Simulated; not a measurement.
# Si4Ir4Er4, a composed functional: a self-consistent calculation at fixed positions

Program: an electronic-structure code (development build), plane waves with its own PAW datasets. The cell matches entry 1526727 of the Crystallography Open Database, at 1.007 times its volume per atom.

## Input

Lengths are in Å, energies in eV and positions fractional. Keys for the starting density, mixing and convergence are left out.

```yaml
crystal:
  lattice:
    - [6.750093, 0.0, 0.0]
    - [0.0, 4.168845, 0.0]
    - [0.0, 0.0, 7.461305]
  atoms:
    - { symbol: Si, position: [0.255, 0.25, 0.3733] }
    - { symbol: Si, position: [0.245, 0.75, 0.8733] }
    - { symbol: Si, position: [0.755, 0.25, 0.1267] }
    - { symbol: Si, position: [0.745, 0.75, 0.6267] }
    - { symbol: Ir, position: [0.155, 0.25, 0.0709] }
    - { symbol: Ir, position: [0.345, 0.75, 0.5709] }
    - { symbol: Ir, position: [0.655, 0.25, 0.4291] }
    - { symbol: Ir, position: [0.845, 0.75, 0.9291] }
    - { symbol: Er, position: [0.0099, 0.25, 0.6884] }
    - { symbol: Er, position: [0.4901, 0.75, 0.1884] }
    - { symbol: Er, position: [0.5099, 0.25, 0.8116] }
    - { symbol: Er, position: [0.9901, 0.75, 0.3116] }
kpoints:
  mp_grid: { grid: [3, 4, 3], shift: [0.5, 0.0, 0.5] }
magnetization:
  spin_polarized: false
scf:
  occupations: { method: fermi_dirac, width: 0.0306 }
  lower_state_search: "off"
hamiltonian:
  pseudopotentials: { kind: paw }
  xc: { exchange: pbe, correlation: pbe }
basis:
  ecutwfc: 420
```

## Result

- Free energy: -98636.9745 eV per cell, -8219.7479 eV per atom (its zero depends on the PAW datasets)
- Energy extrapolated to zero smearing: -98636.7969 eV per cell
- Valence electrons: 172
- k-points at the start of the run: 12
- Spin: not polarised

Electrons near each atom are the smooth valence density's integral over a sphere (radii in Å: Si 1.40, Ir 1.40, Er 1.40). The spheres may overlap, only waves up to 11 Å⁻¹ are summed, and the values aren't ionic charges.

| Atom | Electrons |
|---|---|
| Si 1 | 3.68 |
| Si 2 | 3.68 |
| Si 3 | 3.68 |
| Si 4 | 3.68 |
| Ir 5 | 16.05 |
| Ir 6 | 16.05 |
| Ir 7 | 16.05 |
| Ir 8 | 16.05 |
| Er 9 | 20.19 |
| Er 10 | 20.19 |
| Er 11 | 20.19 |
| Er 12 | 20.19 |

Long-wave Fourier components of the smooth valence density, as its integral over the cell times exp(-iG·r), in electrons:

| h k l | d, Å | Re | Im |
|---|---|---|---|
| 1 0 1 | 5.006 | 0.47 | 0.00 |
| 1 0 -1 | 5.006 | 0.47 | 0.00 |
| 0 0 2 | 3.731 | -17.4 | 0.00 |
| 0 1 1 | 3.639 | 35.1 | 0.00 |
| 0 1 -1 | 3.639 | -35.1 | 0.00 |
| 2 0 0 | 3.375 | 39.7 | 0.00 |
| 1 0 2 | 3.265 | -25.1 | 0.00 |
| 1 0 -2 | 3.265 | 25.1 | 0.00 |
| 1 1 1 | 3.203 | -26.7 | 0.00 |
| 1 1 -1 | 3.203 | -26.7 | 0.00 |
| 1 -1 1 | 3.203 | 26.7 | 0.00 |
| 1 -1 -1 | 3.203 | 26.7 | 0.00 |
| 2 0 1 | 3.075 | -9.46 | 0.00 |
| 2 0 -1 | 3.075 | 9.46 | 0.00 |

This state isn't known to be the ground state.
